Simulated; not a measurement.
# Ge2Co2Gd2, PBE +U: a self-consistent calculation at fixed positions

Program: an electronic-structure code (development build), plane waves with its own PAW datasets. The cell is a known structure type with other elements put in, at an estimated volume. It was generated, and needn't be a real material.

## Input

Lengths are in Å, energies in eV and positions fractional. Keys for the starting density, mixing and convergence are left out.

```yaml
crystal:
  lattice:
    - [0.0, 3.94160312, 0.0]
    - [3.94160312, 0.0, 0.0]
    - [1.97080156, 1.97080156, -7.49244015]
  atoms:
    - { symbol: Ge, position: [0.1268, 0.1268, 0.7464] }
    - { symbol: Ge, position: [0.8732, 0.8732, 0.2536] }
    - { symbol: Co, position: [0.5, 0.0, 0.0], spin: 3.0 }
    - { symbol: Co, position: [0.0, 0.5, 0.0], spin: 3.0 }
    - { symbol: Gd, position: [0.3251, 0.3251, 0.3498], spin: 7.0 }
    - { symbol: Gd, position: [0.6749, 0.6749, 0.6502], spin: 7.0 }
kpoints:
  mp_grid: { grid: [5, 5, 3], shift: [0.0, 0.0, 0.0] }
magnetization:
  spin_polarized: true
scf:
  occupations: { method: fermi_dirac }
hamiltonian:
  pseudopotentials: { kind: paw }
  xc: pbe
  hubbard:
    projectors: atomic
    sites:
      - { species: Co, l: d, u_eff: 4.58 }
      - { species: Gd, l: f, u_eff: 4.53 }
basis:
  ecutwfc: 420
```

## Result

- Free energy: -37504.8674 eV per cell, -6250.8112 eV per atom (its zero depends on the PAW datasets)
- Energy extrapolated to zero smearing: -37504.8135 eV per cell
- Valence electrons: 98
- k-points at the start of the run: 38 (the crystal's symmetry wasn't imposed)
- Spin: collinear
- Total spin moment of the cell: about 18.5 μB

Electrons near each atom are the smooth valence density's integral over a sphere (radii in Å: Ge 1.40, Co 1.39, Gd 1.40). The spheres may overlap, only waves up to 11 Å⁻¹ are summed, and the values aren't ionic charges. The spin moments are the program's own, from other spheres that don't overlap.

| Atom | Electrons | Spin moment, μB |
|---|---|---|
| Ge 1 | 13.13 | -0.10 |
| Ge 2 | 13.13 | -0.10 |
| Co 3 | 16.26 | 1.89 |
| Co 4 | 16.26 | 1.89 |
| Gd 5 | 15.79 | 7.12 |
| Gd 6 | 15.79 | 7.12 |

Long-wave Fourier components of the smooth valence density, as its integral over the cell times exp(-iG·r), in electrons:

| h k l | d, Å | Re | Im |
|---|---|---|---|
| 0 0 1 | 7.492 | 12.6 | 0.00 |
| 0 1 0 | 3.812 | 4.03 | 0.00 |
| 0 1 1 | 3.812 | 4.03 | 0.00 |
| 1 0 0 | 3.812 | 4.03 | 0.00 |
| 1 0 1 | 3.812 | 4.03 | 0.00 |
| 0 0 2 | 3.746 | -1.78 | 0.00 |
| 0 1 2 | 3.094 | 6.58 | 0.00 |
| 0 1 -1 | 3.094 | 6.58 | 0.00 |
| 1 0 2 | 3.094 | 6.58 | 0.00 |
| 1 0 -1 | 3.094 | 6.58 | 0.00 |
| 1 1 1 | 2.787 | 13.7 | 0.00 |
| 1 -1 0 | 2.787 | 13.7 | 0.00 |
| 1 1 0 | 2.612 | -34.4 | 0.00 |
| 1 1 2 | 2.612 | -34.4 | 0.00 |

A later search on this cell and these settings reached a state 4.4 meV per atom lower, so the state above isn't the ground state.
